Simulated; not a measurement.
# HgSnCu2S4, LDA +U: a self-consistent calculation at fixed positions

Program: an electronic-structure code (development build), plane waves with its own PAW datasets. The cell is strained, with displaced atoms. It was generated, and needn't be a real material.

## Input

Lengths are in Å, energies in eV and positions fractional. Keys for the starting density, mixing and convergence are left out.

```yaml
crystal:
  lattice:
    - [0.041145, 5.54542, -0.045504]
    - [5.282304, 0.041145, -0.148569]
    - [2.806305, 2.837565, -5.543434]
  atoms:
    - { symbol: Hg, position: [0.99446, 0.993888, 0.999996] }
    - { symbol: Sn, position: [0.502625, 0.496335, 0.004827] }
    - { symbol: Cu, position: [0.25153, 0.742061, 0.510804] }
    - { symbol: Cu, position: [0.755172, 0.245529, 0.501916] }
    - { symbol: S, position: [0.61267, 0.613527, 0.264957] }
    - { symbol: S, position: [0.403457, 0.877808, 0.719049] }
    - { symbol: S, position: [0.125453, 0.121416, 0.27318] }
    - { symbol: S, position: [0.862332, 0.378602, 0.737258] }
kpoints:
  mp_grid: { grid: [4, 4, 4], shift: [0.0, 0.0, 0.5] }
magnetization:
  spin_polarized: true
scf:
  occupations: { method: fermi_dirac, width: 0.0604 }
hamiltonian:
  pseudopotentials: { kind: paw }
  xc: lda
  hubbard:
    projectors: all-electron-ortho-atomic
    sites: [{ species: Cu, l: d, u_eff: 1.05 }]
    double_counting: amf
basis:
  ecutwfc: 420
```

## Result

- Free energy: -35993.7149 eV per cell, -4499.2144 eV per atom (its zero depends on the PAW datasets)
- Energy extrapolated to zero smearing: -35993.7147 eV per cell
- Valence electrons: 96
- k-points at the start of the run: 32
- Spin: collinear, with every site's spin moment under 0.01 μB

Electrons near each atom are the smooth valence density's integral over a sphere (radii in Å: Hg 1.40, Sn 1.40, Cu 1.40, S 1.32). The spheres may overlap, only waves up to 11 Å⁻¹ are summed, and the values aren't ionic charges.

| Atom | Electrons |
|---|---|
| Hg 1 | 18.79 |
| Sn 2 | 12.57 |
| Cu 3 | 18.80 |
| Cu 4 | 18.89 |
| S 5 | 5.50 |
| S 6 | 5.48 |
| S 7 | 5.47 |
| S 8 | 5.51 |

Long-wave Fourier components of the smooth valence density, as its integral over the cell times exp(-iG·r), in electrons:

| h k l | d, Å | Re | Im |
|---|---|---|---|
| 0 0 1 | 5.440 | -8.59 | 1.01 |
| 1 0 1 | 4.972 | 5.30 | 1.00 |
| 1 0 0 | 4.909 | 4.88 | 1.31 |
| 0 1 1 | 4.852 | 4.28 | 0.62 |
| 0 1 0 | 4.649 | 4.91 | 0.21 |
| 1 1 1 | 3.850 | -7.67 | 2.30 |
| 1 -1 0 | 3.795 | -7.58 | 1.62 |
| 1 1 2 | 3.220 | 51.4 | 10.1 |
| 1 -1 -1 | 3.155 | 51.5 | 10.4 |
| 1 -1 1 | 3.071 | 50.1 | -14.3 |
| 1 1 0 | 3.070 | 50.4 | -9.24 |
| 0 1 2 | 3.068 | 6.71 | 0.66 |
| 1 0 2 | 3.057 | 3.70 | 1.44 |
| 1 0 -1 | 3.013 | 4.17 | 0.82 |

This state isn't known to be the ground state.
